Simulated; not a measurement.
# Ni4F8, r2SCAN +U: a self-consistent calculation at fixed positions

Program: an electronic-structure code (development build), plane waves with its own PAW datasets. The cell matches entry 9007538 of the Crystallography Open Database, at 0.961 times its volume per atom.

## Input

Lengths are in Å, energies in eV and positions fractional. Keys for the starting density, mixing and convergence are left out.

```yaml
crystal:
  lattice:
    - [4.58897227, 4.58897227, 0.0]
    - [4.58897227, -4.58897227, 0.0]
    - [0.0, 0.0, 3.04345836]
  atoms:
    - { symbol: Ni, position: [0.0, 0.0, 0.0] }
    - { symbol: Ni, position: [0.5, 0.5, 0.0] }
    - { symbol: Ni, position: [0.0, 0.5, 0.5] }
    - { symbol: Ni, position: [0.5, 0.0, 0.5] }
    - { symbol: F, position: [0.3012, 0.0, 0.0] }
    - { symbol: F, position: [0.8012, 0.5, 0.0] }
    - { symbol: F, position: [0.0, 0.1988, 0.5] }
    - { symbol: F, position: [0.5, 0.6988, 0.5] }
    - { symbol: F, position: [0.1988, 0.5, 0.0] }
    - { symbol: F, position: [0.6988, 0.0, 0.0] }
    - { symbol: F, position: [0.0, 0.8012, 0.5] }
    - { symbol: F, position: [0.5, 0.3012, 0.5] }
kpoints:
  mp_grid: { grid: [3, 3, 6], shift: [0.0, 0.0, 0.5] }
magnetization:
  spin_polarized: true
scf:
  occupations: { method: cold, width: 0.0731 }
hamiltonian:
  pseudopotentials: { kind: paw }
  xc: r2scan
  hubbard:
    projectors: all-electron-ortho-atomic
    sites: [{ species: Ni, l: d, u_eff: 6.96 }]
basis:
  ecutwfc: 500
```

## Result

- Free energy: -29860.3608 eV per cell, -2488.3634 eV per atom (its zero depends on the PAW datasets)
- Energy extrapolated to zero smearing: -29860.3608 eV per cell
- Valence electrons: 128
- k-points at the start of the run: 27 (the crystal's symmetry wasn't imposed)
- Spin: collinear
- Total spin moment of the cell: about 0.0 μB

Electrons near each atom are the smooth valence density's integral over a sphere (radii in Å: Ni 1.38, F 0.96). The spheres may overlap, only waves up to 11 Å⁻¹ are summed, and the values aren't ionic charges. The spin moments are the program's own, from other spheres that don't overlap.

| Atom | Electrons | Spin moment, μB |
|---|---|---|
| Ni 1 | 17.69 | -1.78 |
| Ni 2 | 17.69 | -1.78 |
| Ni 3 | 17.69 | 1.78 |
| Ni 4 | 17.69 | 1.78 |
| F 5 | 6.80 | 0.02 |
| F 6 | 6.80 | 0.02 |
| F 7 | 6.80 | -0.02 |
| F 8 | 6.80 | -0.02 |
| F 9 | 6.80 | 0.02 |
| F 10 | 6.80 | 0.02 |
| F 11 | 6.80 | -0.02 |
| F 12 | 6.80 | -0.02 |

Long-wave Fourier components of the smooth valence density, as its integral over the cell times exp(-iG·r), in electrons:

| h k l | d, Å | Re | Im |
|---|---|---|---|
| 0 2 0 | 3.245 | 59.7 | 0.00 |
| 2 0 0 | 3.245 | 59.7 | 0.00 |
| 1 1 1 | 2.536 | 36.7 | 0.00 |
| 1 1 -1 | 2.536 | 36.7 | 0.00 |
| 1 -1 1 | 2.536 | 36.7 | 0.00 |
| 1 -1 -1 | 2.536 | 36.7 | 0.00 |
| 2 -2 0 | 2.295 | 17.1 | 0.00 |
| 2 2 0 | 2.295 | 17.1 | 0.00 |
| 0 2 1 | 2.220 | 32.1 | 0.00 |
| 0 2 -1 | 2.220 | 32.1 | 0.00 |
| 2 0 1 | 2.220 | -32.1 | 0.00 |
| 2 0 -1 | 2.220 | -32.1 | 0.00 |
| 1 -3 0 | 2.052 | -18.8 | 0.00 |
| 3 -1 0 | 2.052 | 18.8 | 0.00 |

This state isn't known to be the ground state.
